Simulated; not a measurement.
# P4B4Co4, a composed functional: a self-consistent calculation at fixed positions

Program: an electronic-structure code (development build), plane waves with its own PAW datasets. The cell is a known structure type with other elements put in, at an estimated volume. It was generated, and needn't be a real material.

## Input

Lengths are in Å, energies in eV and positions fractional. Keys for the starting density, mixing and convergence are left out.

```yaml
crystal:
  lattice:
    - [5.911479, 0.0, 0.0]
    - [0.0, 3.327974, 0.0]
    - [0.0, 0.0, 6.830997]
  atoms:
    - { symbol: P, position: [0.0271, 0.25, 0.1733] }
    - { symbol: P, position: [0.4729, 0.75, 0.6733] }
    - { symbol: P, position: [0.5271, 0.25, 0.3267] }
    - { symbol: P, position: [0.9729, 0.75, 0.8267] }
    - { symbol: B, position: [0.2705, 0.25, 0.8614] }
    - { symbol: B, position: [0.2295, 0.75, 0.3614] }
    - { symbol: B, position: [0.7705, 0.25, 0.6386] }
    - { symbol: B, position: [0.7295, 0.75, 0.1386] }
    - { symbol: Co, position: [0.1478, 0.25, 0.5556] }
    - { symbol: Co, position: [0.3522, 0.75, 0.0556] }
    - { symbol: Co, position: [0.6478, 0.25, 0.9444] }
    - { symbol: Co, position: [0.8522, 0.75, 0.4444] }
kpoints:
  mp_grid: { grid: [3, 5, 3], shift: [0.0, 0.5, 0.5] }
magnetization:
  spin_polarized: false
scf:
  occupations: { method: fermi_dirac }
  lower_state_search: "off"
hamiltonian:
  pseudopotentials: { kind: paw }
  xc:
    exchange: { pbe: { weight: 1.0, kappa: 0.737, mu: 0.2453 } }
    correlation: lda
basis:
  ecutwfc: 420
```

## Result

- Free energy: -24389.1824 eV per cell, -2032.4319 eV per atom (its zero depends on the PAW datasets)
- Energy extrapolated to zero smearing: -24389.0531 eV per cell
- Valence electrons: 100
- k-points at the start of the run: 12
- Spin: not polarised

Electrons near each atom are the smooth valence density's integral over a sphere (radii in Å: P 1.39, B 1.15, Co 1.39). The spheres may overlap, only waves up to 11 Å⁻¹ are summed, and the values aren't ionic charges.

| Atom | Electrons |
|---|---|
| P 1 | 4.50 |
| P 2 | 4.50 |
| P 3 | 4.50 |
| P 4 | 4.50 |
| B 5 | 2.72 |
| B 6 | 2.72 |
| B 7 | 2.72 |
| B 8 | 2.72 |
| Co 9 | 16.95 |
| Co 10 | 16.95 |
| Co 11 | 16.95 |
| Co 12 | 16.95 |

Long-wave Fourier components of the smooth valence density, as its integral over the cell times exp(-iG·r), in electrons:

| h k l | d, Å | Re | Im |
|---|---|---|---|
| 1 0 1 | 4.470 | -28.1 | 0.00 |
| 1 0 -1 | 4.470 | -28.1 | 0.00 |
| 0 0 2 | 3.416 | 35.0 | 0.00 |
| 0 1 1 | 2.992 | 15.3 | 0.00 |
| 0 1 -1 | 2.992 | -15.3 | 0.00 |
| 1 0 2 | 2.957 | -21.6 | 0.00 |
| 1 0 -2 | 2.957 | 21.6 | 0.00 |
| 2 0 0 | 2.956 | -13.0 | 0.00 |
| 2 0 1 | 2.713 | 13.2 | 0.00 |
| 2 0 -1 | 2.713 | -13.2 | 0.00 |
| 1 1 1 | 2.669 | 32.5 | 0.00 |
| 1 1 -1 | 2.669 | 32.5 | 0.00 |
| 1 -1 1 | 2.669 | -32.5 | 0.00 |
| 1 -1 -1 | 2.669 | -32.5 | 0.00 |

This state isn't known to be the ground state.
